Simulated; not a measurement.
# Au4Ga4S4, r2SCAN: a self-consistent calculation at fixed positions

Program: an electronic-structure code (development build), plane waves with its own PAW datasets. The cell is a known structure type with other elements put in, at an estimated volume. It was generated, and needn't be a real material.

## Input

Lengths are in Å, energies in eV and positions fractional. Keys for the starting density, mixing and convergence are left out.

```yaml
crystal:
  lattice:
    - [5.777959, 0.0, 0.0]
    - [0.0, 5.777959, 0.0]
    - [0.0, 0.0, 5.777959]
  atoms:
    - { symbol: Au, position: [0.9933, 0.2612, 0.0022] }
    - { symbol: Au, position: [0.0067, 0.7388, 0.5022] }
    - { symbol: Au, position: [0.5067, 0.2612, 0.5022] }
    - { symbol: Au, position: [0.4933, 0.7388, 0.0022] }
    - { symbol: Ga, position: [0.3776, 0.6276, 0.3776] }
    - { symbol: Ga, position: [0.6224, 0.3724, 0.8776] }
    - { symbol: Ga, position: [0.1224, 0.6276, 0.8776] }
    - { symbol: Ga, position: [0.8776, 0.3724, 0.3776] }
    - { symbol: S, position: [0.6224, 0.8724, 0.6224] }
    - { symbol: S, position: [0.3776, 0.1276, 0.1224] }
    - { symbol: S, position: [0.8776, 0.8724, 0.1224] }
    - { symbol: S, position: [0.1224, 0.1276, 0.6224] }
kpoints:
  mp_grid: { grid: [3, 3, 3], shift: [0.0, 0.0, 0.0] }
magnetization:
  spin_polarized: false
scf:
  occupations: { method: methfessel_paxton, width: 0.1255 }
  lower_state_search: "off"
hamiltonian:
  pseudopotentials: { kind: paw }
  xc: r2scan
basis:
  ecutwfc: 500
```

## Result

- Free energy: -71439.9777 eV per cell, -5953.3315 eV per atom (its zero depends on the PAW datasets)
- Energy extrapolated to zero smearing: -71439.9778 eV per cell
- Valence electrons: 152
- k-points at the start of the run: 8
- Spin: not polarised

Electrons near each atom are the smooth valence density's integral over a sphere (radii in Å: Au 1.40, Ga 1.40, S 1.32). The spheres may overlap, only waves up to 11 Å⁻¹ are summed, and the values aren't ionic charges.

| Atom | Electrons |
|---|---|
| Au 1 | 18.32 |
| Au 2 | 18.32 |
| Au 3 | 18.32 |
| Au 4 | 18.32 |
| Ga 5 | 12.58 |
| Ga 6 | 12.58 |
| Ga 7 | 12.58 |
| Ga 8 | 12.58 |
| S 9 | 5.56 |
| S 10 | 5.56 |
| S 11 | 5.56 |
| S 12 | 5.56 |

Long-wave Fourier components of the smooth valence density, as its integral over the cell times exp(-iG·r), in electrons:

| h k l | d, Å | Re | Im |
|---|---|---|---|
| 0 1 0 | 5.778 | -23.5 | 0.00 |
| 1 1 0 | 4.086 | 15.7 | 0.00 |
| 1 -1 0 | 4.086 | -15.7 | 0.00 |
| 1 1 1 | 3.336 | -10.1 | -31.9 |
| 1 1 -1 | 3.336 | 10.1 | -31.9 |
| 1 -1 1 | 3.336 | 10.1 | 31.9 |
| 1 -1 -1 | 3.336 | -10.1 | 31.9 |
| 0 0 2 | 2.889 | 46.7 | 24.3 |
| 0 2 0 | 2.889 | -46.1 | 0.00 |
| 2 0 0 | 2.889 | 46.6 | 0.00 |
| 0 1 2 | 2.584 | -3.72 | -28.4 |
| 0 1 -2 | 2.584 | -3.72 | 28.4 |
| 1 2 0 | 2.584 | -28.9 | 0.00 |
| 1 -2 0 | 2.584 | 28.9 | 0.00 |

This state isn't known to be the ground state.
